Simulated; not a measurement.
# In15GaAu16, PBE: a self-consistent calculation at fixed positions

Program: an electronic-structure code (development build), plane waves with its own PAW datasets. The cell is a crystal's, with a point defect. It was generated, and needn't be a real material.

## Input

Lengths are in Å, energies in eV and positions fractional. Keys for the starting density, mixing and convergence are left out.

```yaml
crystal:
  lattice:
    - [4.185691, -0.213325, -5.532113]
    - [1.848286, 10.756974, 0.236708]
    - [6.359776, -3.623296, 5.452996]
  atoms:
    - { symbol: In, position: [0.777849, 0.250784, 0.056682] }
    - { symbol: In, position: [0.308866, 0.733197, 0.552182] }
    - { symbol: In, position: [0.039739, 0.003659, 0.30961] }
    - { symbol: In, position: [0.148594, 0.374375, 0.420904] }
    - { symbol: In, position: [0.54487, 0.480742, 0.775064] }
    - { symbol: In, position: [0.913078, 0.609842, 0.171248] }
    - { symbol: In, position: [0.685122, 0.892791, 0.922709] }
    - { symbol: In, position: [0.395043, 0.122319, 0.70946] }
    - { symbol: Ga, position: [0.555103, 0.88951, 0.348708] }
    - { symbol: In, position: [0.33604, 0.133228, 0.069079] }
    - { symbol: In, position: [0.093445, 0.375173, 0.839641] }
    - { symbol: In, position: [0.435923, 0.518251, 0.190205] }
    - { symbol: In, position: [0.838161, 0.653415, 0.600328] }
    - { symbol: In, position: [0.954268, 0.020296, 0.710103] }
    - { symbol: In, position: [0.690747, 0.241234, 0.445893] }
    - { symbol: In, position: [0.205738, 0.756282, 0.947237] }
    - { symbol: Au, position: [0.015552, 0.995584, 0.999147] }
    - { symbol: Au, position: [0.516645, 0.482309, 0.492019] }
    - { symbol: Au, position: [0.264568, 0.731992, 0.230996] }
    - { symbol: Au, position: [0.355439, 0.138625, 0.384523] }
    - { symbol: Au, position: [0.754389, 0.26376, 0.740462] }
    - { symbol: Au, position: [0.143295, 0.368775, 0.136409] }
    - { symbol: Au, position: [0.902549, 0.625178, 0.873149] }
    - { symbol: Au, position: [0.648458, 0.852342, 0.595935] }
    - { symbol: Au, position: [0.565298, 0.683598, 0.083306] }
    - { symbol: Au, position: [0.708556, 0.040053, 0.19473] }
    - { symbol: Au, position: [0.092046, 0.181688, 0.583263] }
    - { symbol: Au, position: [0.832043, 0.426576, 0.300242] }
    - { symbol: Au, position: [0.196296, 0.571605, 0.702266] }
    - { symbol: Au, position: [0.961305, 0.805508, 0.419666] }
    - { symbol: Au, position: [0.301185, 0.966074, 0.815246] }
    - { symbol: Au, position: [0.458216, 0.331136, 0.943719] }
kpoints:
  mp_grid: { grid: [3, 2, 2], shift: [0.0, 0.5, 0.5] }
magnetization:
  spin_polarized: false
scf:
  occupations: { method: fermi_dirac }
  lower_state_search: "off"
hamiltonian:
  pseudopotentials: { kind: paw }
  xc: pbe
basis:
  ecutwfc: 420
```

## Result

- Free energy: -298138.9659 eV per cell, -9316.8427 eV per atom (its zero depends on the PAW datasets)
- Energy extrapolated to zero smearing: -298138.7542 eV per cell
- Valence electrons: 512
- k-points at the start of the run: 6
- Spin: not polarised

Electrons near each atom are the smooth valence density's integral over a sphere (radii in Å: In 1.40, Ga 1.40, Au 1.40). The spheres may overlap, only waves up to 11 Å⁻¹ are summed, and the values aren't ionic charges.

| Atom | Electrons |
|---|---|
| In 1 | 11.57 |
| In 2 | 11.50 |
| In 3 | 11.64 |
| In 4 | 11.62 |
| In 5 | 11.64 |
| In 6 | 11.60 |
| In 7 | 11.54 |
| In 8 | 11.85 |
| Ga 9 | 11.95 |
| In 10 | 11.59 |
| In 11 | 11.58 |
| In 12 | 11.79 |
| In 13 | 11.63 |
| In 14 | 11.60 |
| In 15 | 11.58 |
| In 16 | 11.64 |
| Au 17 | 18.09 |
| Au 18 | 17.95 |
| Au 19 | 18.13 |
| Au 20 | 18.01 |
| Au 21 | 18.02 |
| Au 22 | 18.10 |
| Au 23 | 18.05 |
| Au 24 | 18.06 |
| Au 25 | 18.06 |
| Au 26 | 18.03 |
| Au 27 | 18.17 |
| Au 28 | 18.10 |
| Au 29 | 18.11 |
| Au 30 | 17.99 |
| Au 31 | 18.24 |
| Au 32 | 18.14 |

Long-wave Fourier components of the smooth valence density, as its integral over the cell times exp(-iG·r), in electrons:

| h k l | d, Å | Re | Im |
|---|---|---|---|
| 0 1 0 | 10.530 | -3.53 | -4.43 |
| 0 0 1 | 8.809 | 2.69 | -2.12 |
| 0 1 -1 | 7.825 | -8.58 | -3.75 |
| 1 0 0 | 6.927 | 4.69 | -9.74 |
| 0 1 1 | 6.033 | 2.36 | 1.40 |
| 1 1 0 | 5.910 | 1.77 | 3.82 |
| 1 -1 0 | 5.672 | 10.5 | -2.96 |
| 1 0 -1 | 5.528 | -4.87 | -9.15 |
| 1 0 1 | 5.366 | 7.95 | -1.02 |
| 1 1 -1 | 5.350 | 6.17 | 4.73 |
| 0 2 0 | 5.265 | -0.62 | -2.09 |
| 0 2 -1 | 5.143 | 4.57 | -1.79 |
| 1 -1 1 | 5.037 | 11.7 | 1.50 |
| 1 1 1 | 4.560 | 5.89 | 6.45 |

This state isn't known to be the ground state.
